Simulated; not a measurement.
# Cd2N6Ca6, a composed functional: a self-consistent calculation at fixed positions

Program: an electronic-structure code (development build), plane waves with its own PAW datasets. The cell is a known structure type with other elements put in, at an estimated volume. It was generated, and needn't be a real material.

## Input

Lengths are in Å, energies in eV and positions fractional. Keys for the starting density, mixing and convergence are left out.

```yaml
crystal:
  lattice:
    - [4.413798, 5.362268, 0.0]
    - [4.413798, -5.362268, 0.0]
    - [0.0, 0.0, -5.232086]
  atoms:
    - { symbol: Cd, position: [0.3028, 0.6972, 0.75] }
    - { symbol: Cd, position: [0.6972, 0.3028, 0.25] }
    - { symbol: "N", position: [0.127, 0.873, 0.75] }
    - { symbol: "N", position: [0.873, 0.127, 0.25] }
    - { symbol: "N", position: [0.1826, 0.4332, 0.75] }
    - { symbol: "N", position: [0.8174, 0.5668, 0.25] }
    - { symbol: "N", position: [0.4332, 0.1826, 0.25] }
    - { symbol: "N", position: [0.5668, 0.8174, 0.75] }
    - { symbol: Ca, position: [0.1085, 0.8915, 0.25] }
    - { symbol: Ca, position: [0.8915, 0.1085, 0.75] }
    - { symbol: Ca, position: [0.598, 0.8298, 0.25] }
    - { symbol: Ca, position: [0.402, 0.1702, 0.75] }
    - { symbol: Ca, position: [0.8298, 0.598, 0.75] }
    - { symbol: Ca, position: [0.1702, 0.402, 0.25] }
kpoints:
  mp_grid: { grid: [3, 3, 4], shift: [0.5, 0.5, 0.0] }
magnetization:
  spin_polarized: false
scf:
  occupations: { method: fermi_dirac, width: 0.0397 }
  lower_state_search: "off"
hamiltonian:
  pseudopotentials: { kind: paw }
  xc: { exchange: { rpbe: 0.82, slater: 0.18 }, correlation: vwn5 }
basis:
  ecutwfc: 420
```

## Result

- Free energy: -29877.3367 eV per cell, -2134.0955 eV per atom (its zero depends on the PAW datasets)
- Energy extrapolated to zero smearing: -29877.2999 eV per cell
- Valence electrons: 130
- k-points at the start of the run: 12
- Spin: not polarised

Electrons near each atom are the smooth valence density's integral over a sphere (radii in Å: Cd 1.40, N 1.02, Ca 1.40). The spheres may overlap, only waves up to 11 Å⁻¹ are summed, and the values aren't ionic charges.

| Atom | Electrons |
|---|---|
| Cd 1 | 19.97 |
| Cd 2 | 19.97 |
| N 3 | 4.87 |
| N 4 | 4.87 |
| N 5 | 4.83 |
| N 6 | 4.83 |
| N 7 | 4.83 |
| N 8 | 4.83 |
| Ca 9 | 8.48 |
| Ca 10 | 8.48 |
| Ca 11 | 8.49 |
| Ca 12 | 8.49 |
| Ca 13 | 8.49 |
| Ca 14 | 8.49 |

Long-wave Fourier components of the smooth valence density, as its integral over the cell times exp(-iG·r), in electrons:

| h k l | d, Å | Re | Im |
|---|---|---|---|
| 0 1 0 | 6.816 | -2.28 | 0.00 |
| 1 0 0 | 6.816 | -2.28 | 0.00 |
| 1 -1 0 | 5.362 | -20.5 | 0.00 |
| 1 1 0 | 4.414 | 16.1 | 0.00 |
| 0 1 1 | 4.150 | -27.7 | 0.00 |
| 0 1 -1 | 4.150 | 27.7 | 0.00 |
| 1 0 1 | 4.150 | 27.7 | 0.00 |
| 1 0 -1 | 4.150 | -27.7 | 0.00 |
| 1 -1 1 | 3.745 | -13.8 | 0.00 |
| 1 -1 -1 | 3.745 | 13.8 | 0.00 |
| 0 2 0 | 3.408 | -22.8 | 0.00 |
| 2 0 0 | 3.408 | -22.8 | 0.00 |
| 1 -2 0 | 3.313 | 19.6 | 0.00 |
| 2 -1 0 | 3.313 | 19.6 | 0.00 |

This state isn't known to be the ground state.
